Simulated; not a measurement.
# Os2FeGeS4, PBE with spin-orbit coupling: a self-consistent calculation at fixed positions

Program: an electronic-structure code (development build), plane waves with its own PAW datasets. The cell is a known structure type with other elements put in, then strained and with its atoms displaced. It was generated, and needn't be a real material.

## Input

Lengths are in Å, energies in eV and positions fractional. Keys for the starting density, mixing and convergence are left out.

```yaml
crystal:
  lattice:
    - [-0.05122, 5.202062, 0.007662]
    - [5.430802, -0.05122, 0.030586]
    - [2.659607, 2.56786, -5.259477]
  atoms:
    - { symbol: Os, position: [0.761575, 0.236185, 0.506421], spin: 2, spin_axis: [-0.40523, -0.89648, 0.1792] }
    - { symbol: Os, position: [0.306547, 0.758164, 0.442301], spin: 2, spin_axis: [-0.40523, -0.89648, 0.1792] }
    - { symbol: Fe, position: [0.96381, 0.979733, 0.985336], spin: 4, spin_axis: [-0.40523, -0.89648, 0.1792] }
    - { symbol: Ge, position: [0.549673, 0.478057, 0.949816] }
    - { symbol: S, position: [0.176867, 0.159351, 0.236474] }
    - { symbol: S, position: [0.903622, 0.491125, 0.705615] }
    - { symbol: S, position: [0.589501, 0.6028, 0.28241] }
    - { symbol: S, position: [0.418026, 0.885818, 0.715376] }
kpoints:
  mp_grid: { grid: [4, 4, 4], shift: [0.5, 0.0, 0.5] }
magnetization:
  noncollinear: true
  spin_orbit: true
scf:
  occupations: { method: fermi_dirac }
hamiltonian:
  pseudopotentials: { kind: paw_fr }
  xc: pbe
basis:
  ecutwfc: 420
```

## Result

- Free energy: -35204.9028 eV per cell, -4400.6129 eV per atom (its zero depends on the PAW datasets)
- Energy extrapolated to zero smearing: -35204.8054 eV per cell
- Valence electrons: 86
- k-points at the start of the run: 64
- Spin: spinor wavefunctions
- Total spin moment of the cell: about (0.5, -0.4, 3.0) μB

Electrons near each atom are the smooth valence density's integral over a sphere (radii in Å: Os 1.40, Fe 1.40, Ge 1.40, S 1.32). The spheres may overlap, only waves up to 11 Å⁻¹ are summed, and the values aren't ionic charges. The spin moments are the program's own, under a smooth weight round each atom that overlaps its neighbours', so an atom can show some of a neighbour's spin and they needn't add up to the total.

| Atom | Electrons | Spin moment (x, y, z), μB |
|---|---|---|
| Os 1 | 15.00 | 0.02, 0.00, 0.05 |
| Os 2 | 15.79 | 0.00, 0.00, -0.01 |
| Fe 3 | 15.11 | 0.46, -0.42, 2.71 |
| Ge 4 | 13.76 | 0.00, 0.00, 0.01 |
| S 5 | 5.67 | 0.01, 0.00, 0.02 |
| S 6 | 6.20 | 0.00, 0.00, 0.02 |
| S 7 | 6.47 | 0.00, 0.00, 0.00 |
| S 8 | 5.75 | 0.00, 0.00, 0.01 |

Long-wave Fourier components of the smooth valence density, as its integral over the cell times exp(-iG·r), in electrons:

| h k l | d, Å | Re | Im |
|---|---|---|---|
| 0 0 1 | 5.278 | -2.69 | 0.72 |
| 0 1 0 | 4.851 | 1.57 | 1.74 |
| 0 1 1 | 4.806 | 3.93 | -2.83 |
| 1 0 0 | 4.671 | -3.18 | 6.21 |
| 1 0 1 | 4.660 | -1.29 | 4.72 |
| 1 -1 0 | 3.793 | 1.42 | 0.46 |
| 1 1 1 | 3.720 | -0.18 | 6.17 |
| 1 -1 1 | 3.088 | 41.1 | -10.4 |
| 1 -1 -1 | 3.072 | 35.1 | -3.28 |
| 1 1 0 | 3.055 | 34.6 | -10.1 |
| 1 1 2 | 3.027 | 38.0 | 22.6 |
| 0 1 -1 | 2.969 | 0.04 | 1.94 |
| 0 1 2 | 2.938 | -1.05 | -6.24 |
| 1 0 -1 | 2.919 | 10.6 | 3.50 |

This state isn't known to be the ground state.
